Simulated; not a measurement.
# PrS, r2SCAN +U with spin-orbit coupling: a self-consistent calculation at fixed positions

Program: an electronic-structure code (development build), plane waves with its own PAW datasets. The cell is a known structure type with other elements put in, then strained and with its atoms displaced. It was generated, and needn't be a real material.

## Input

Lengths are in Å, energies in eV and positions fractional. Keys for the starting density, mixing and convergence are left out.

```yaml
crystal:
  lattice:
    - [0.020217, 2.851278, 3.210386]
    - [2.874818, 0.112902, 3.117701]
    - [2.963786, 2.847561, 0.023934]
  atoms:
    - { symbol: Pr, position: [0.904548, 0.989918, 0.058891], spin: 2, spin_axis: [0.72109, 0.69281, 0.00582] }
    - { symbol: S, position: [0.504513, 0.46348, 0.494214] }
kpoints:
  mp_grid: { grid: [5, 6, 5], shift: [0.5, 0.5, 0.5] }
magnetization:
  noncollinear: true
  spin_orbit: true
scf:
  occupations: { method: cold, width: 0.0434 }
hamiltonian:
  pseudopotentials: { kind: paw_fr }
  xc: r2scan
  hubbard:
    projectors: all-electron-ortho-atomic
    sites: [{ species: Pr, l: f, u_eff: 2.32 }]
basis:
  ecutwfc: 500
```

## Result

- Free energy: -7842.9457 eV per cell, -3921.4729 eV per atom (its zero depends on the PAW datasets)
- Energy extrapolated to zero smearing: -7842.9458 eV per cell
- Valence electrons: 19
- k-points at the start of the run: 150
- Spin: spinor wavefunctions
- Total spin moment of the cell: about (1.9, 1.8, 0.0) μB

Electrons near each atom are the smooth valence density's integral over a sphere (radii in Å: Pr 1.40, S 1.32). The spheres may overlap, only waves up to 11 Å⁻¹ are summed, and the values aren't ionic charges. The spin moments are the program's own, under a smooth weight round each atom that overlaps its neighbours', so an atom can show some of a neighbour's spin and they needn't add up to the total.

| Atom | Electrons | Spin moment (x, y, z), μB |
|---|---|---|
| Pr 1 | 10.50 | 1.55, 1.49, 0.01 |
| S 2 | 5.49 | 0.00, 0.00, 0.00 |

Eigenvalues of the Hubbard occupation matrices (spin and orbital together):

- Pr 1 4f: 0.00 0.00 0.00 0.01 0.01 0.01 0.01 0.01 0.01 0.01 0.01 0.32 0.99 0.99

Long-wave Fourier components of the smooth valence density, as the integral over the cell of the density times exp(-iG·r), in electrons:

| h k l | d, Å | Re | Im |
|---|---|---|---|
| 1 1 1 | 3.460 | 3.24 | 1.17 |
| 0 0 1 | 3.420 | 2.94 | -2.55 |
| 1 0 0 | 3.415 | 2.23 | 3.90 |
| 0 1 0 | 3.281 | 3.34 | -0.31 |
| 1 1 0 | 3.150 | 7.68 | 4.34 |
| 0 1 1 | 2.907 | 7.60 | -0.96 |
| 1 0 1 | 2.790 | 7.26 | 1.17 |
| 1 0 -1 | 2.162 | 2.87 | 2.46 |
| 2 1 1 | 2.131 | 2.90 | 2.53 |
| 1 2 1 | 2.111 | 3.61 | 1.49 |
| 1 1 2 | 2.053 | 3.52 | 0.03 |
| 0 1 -1 | 2.048 | 3.27 | 1.30 |
| 1 -1 0 | 1.975 | 2.78 | 1.04 |
| 2 1 0 | 1.889 | 0.09 | 1.92 |

This state isn't known to be the ground state. An open f shell has many self-consistent states, and a run often ends in a higher one.
